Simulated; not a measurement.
# NdP2Ni2, PBE +U: a self-consistent calculation at fixed positions

Program: an electronic-structure code (development build), plane waves with its own PAW datasets. The cell is disordered. It was generated, and needn't be a real material.

## Input

Lengths are in Å, energies in eV and positions fractional. Keys for the starting density, mixing and convergence are left out.

```yaml
crystal:
  lattice:
    - [4.98495, 0.370294, -0.329555]
    - [0.519378, 3.86188, 0.30634]
    - [0.253113, -0.502998, 3.79655]
  atoms:
    - { symbol: Nd, position: [0.260208, 0.6525, 0.719458] }
    - { symbol: P, position: [0.585438, 0.369506, 0.200487] }
    - { symbol: P, position: [0.856771, 0.724332, 0.178843] }
    - { symbol: Ni, position: [0.999064, 0.197576, 0.364017] }
    - { symbol: Ni, position: [0.678239, 0.019454, 0.727206] }
  symmetry: { detect: false, time_reversal: true }
kpoints:
  mp_grid: { grid: [4, 5, 5], shift: [0.5, 0.5, 0.5] }
magnetization:
  spin_polarized: true
scf:
  occupations: { method: gaussian, width: 0.1739 }
  lower_state_search: "off"
hamiltonian:
  pseudopotentials: { kind: paw }
  xc: pbe
  hubbard:
    projectors: all-electron-ortho-atomic
    sites:
      - { species: Nd, l: f, u_eff: 3.95 }
      - { species: Ni, l: d, u_eff: 2.77 }
basis:
  ecutwfc: 420
```

## Result

- Free energy: -20519.4512 eV per cell, -4103.8902 eV per atom (its zero depends on the PAW datasets)
- Energy extrapolated to zero smearing: -20519.4315 eV per cell
- Valence electrons: 60
- k-points at the start of the run: 50
- Spin: collinear
- Total spin moment of the cell: about 3.2 μB

Electrons near each atom are the smooth valence density's integral over a sphere (radii in Å: Nd 1.40, P 1.39, Ni 1.38). The spheres may overlap, only waves up to 11 Å⁻¹ are summed, and the values aren't ionic charges. The spin moments are the program's own, from other spheres that don't overlap.

| Atom | Electrons | Spin moment, μB |
|---|---|---|
| Nd 1 | 11.83 | 2.95 |
| P 2 | 5.30 | 0.00 |
| P 3 | 5.39 | 0.00 |
| Ni 4 | 18.32 | 0.00 |
| Ni 5 | 18.16 | 0.01 |

Long-wave Fourier components of the smooth valence density, as its integral over the cell times exp(-iG·r), in electrons:

| h k l | d, Å | Re | Im |
|---|---|---|---|
| 1 0 0 | 4.908 | 7.61 | 8.79 |
| 0 0 1 | 3.834 | -11.7 | 6.94 |
| 0 1 0 | 3.826 | 12.6 | -8.47 |
| 1 1 0 | 3.361 | 6.71 | 5.69 |
| 1 0 -1 | 3.022 | -4.42 | 16.6 |
| 1 0 1 | 3.021 | -11.7 | -15.9 |
| 0 1 -1 | 2.768 | 7.76 | 0.18 |
| 1 -1 0 | 2.762 | -6.14 | 24.6 |
| 0 1 1 | 2.653 | -16.0 | 15.1 |
| 1 1 -1 | 2.576 | 19.5 | 8.90 |
| 1 1 1 | 2.482 | -25.1 | 2.80 |
| 2 0 0 | 2.454 | 0.25 | -8.61 |
| 2 1 0 | 2.284 | -3.79 | -23.0 |
| 1 -1 1 | 2.274 | -5.66 | -22.4 |

This state isn't known to be the ground state. An open f shell has many self-consistent states, and a run often ends in a higher one.
